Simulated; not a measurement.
# LuO6RuBa2, PBE: a self-consistent calculation at fixed positions

Program: an electronic-structure code (development build), plane waves with its own PAW datasets. The cell matches entry 1529602 of the Crystallography Open Database, at 1.044 times its volume per atom.

## Input

Lengths are in Å, energies in eV and positions fractional. Keys for the starting density, mixing and convergence are left out.

```yaml
crystal:
  lattice:
    - [0.0, 4.195979, 4.195979]
    - [4.195979, 0.0, 4.195979]
    - [4.195979, 4.195979, 0.0]
  atoms:
    - { symbol: Lu, position: [0.0, 0.0, 0.0] }
    - { symbol: O, position: [0.7369, 0.2631, 0.2631] }
    - { symbol: O, position: [0.2631, 0.7369, 0.2631] }
    - { symbol: O, position: [0.2631, 0.7369, 0.7369] }
    - { symbol: O, position: [0.7369, 0.2631, 0.7369] }
    - { symbol: O, position: [0.2631, 0.2631, 0.7369] }
    - { symbol: O, position: [0.7369, 0.7369, 0.2631] }
    - { symbol: Ru, position: [0.5, 0.5, 0.5] }
    - { symbol: Ba, position: [0.25, 0.25, 0.25] }
    - { symbol: Ba, position: [0.75, 0.75, 0.75] }
kpoints:
  mp_grid: { grid: [4, 4, 4], shift: [0.0, 0.0, 0.0] }
magnetization:
  spin_polarized: false
scf:
  occupations: { method: fermi_dirac }
  lower_state_search: "off"
hamiltonian:
  pseudopotentials: { kind: paw }
  xc: pbe
basis:
  ecutwfc: 420
```

## Result

- Free energy: -35924.2321 eV per cell, -3592.4232 eV per atom (its zero depends on the PAW datasets)
- Energy extrapolated to zero smearing: -35924.1059 eV per cell
- Valence electrons: 97
- k-points at the start of the run: 8
- Spin: not polarised

Electrons near each atom are the smooth valence density's integral over a sphere (radii in Å: Lu 1.40, O 0.95, Ru 1.40, Ba 1.40). The spheres may overlap, only waves up to 11 Å⁻¹ are summed, and the values aren't ionic charges.

| Atom | Electrons |
|---|---|
| Lu 1 | 23.19 |
| O 2 | 5.66 |
| O 3 | 5.66 |
| O 4 | 5.66 |
| O 5 | 5.66 |
| O 6 | 5.66 |
| O 7 | 5.66 |
| Ru 8 | 15.64 |
| Ba 9 | 7.35 |
| Ba 10 | 7.35 |

Long-wave Fourier components of the smooth valence density, as its integral over the cell times exp(-iG·r), in electrons:

| h k l | d, Å | Re | Im |
|---|---|---|---|
| 0 0 1 | 4.845 | 5.68 | 0.00 |
| 0 1 0 | 4.845 | 5.68 | 0.00 |
| 1 0 0 | 4.845 | 5.68 | 0.00 |
| 1 1 1 | 4.845 | 5.68 | 0.00 |
| 0 1 1 | 4.196 | 31.6 | 0.00 |
| 1 0 1 | 4.196 | 31.6 | 0.00 |
| 1 1 0 | 4.196 | 31.6 | 0.00 |
| 1 2 1 | 2.967 | 24.4 | 0.00 |
| 2 1 1 | 2.967 | 24.4 | 0.00 |
| 0 1 -1 | 2.967 | 24.4 | 0.00 |
| 1 0 -1 | 2.967 | 24.4 | 0.00 |
| 1 1 2 | 2.967 | 24.4 | 0.00 |
| 1 -1 0 | 2.967 | 24.4 | 0.00 |
| 0 1 2 | 2.530 | 8.13 | 0.00 |

This state isn't known to be the ground state.
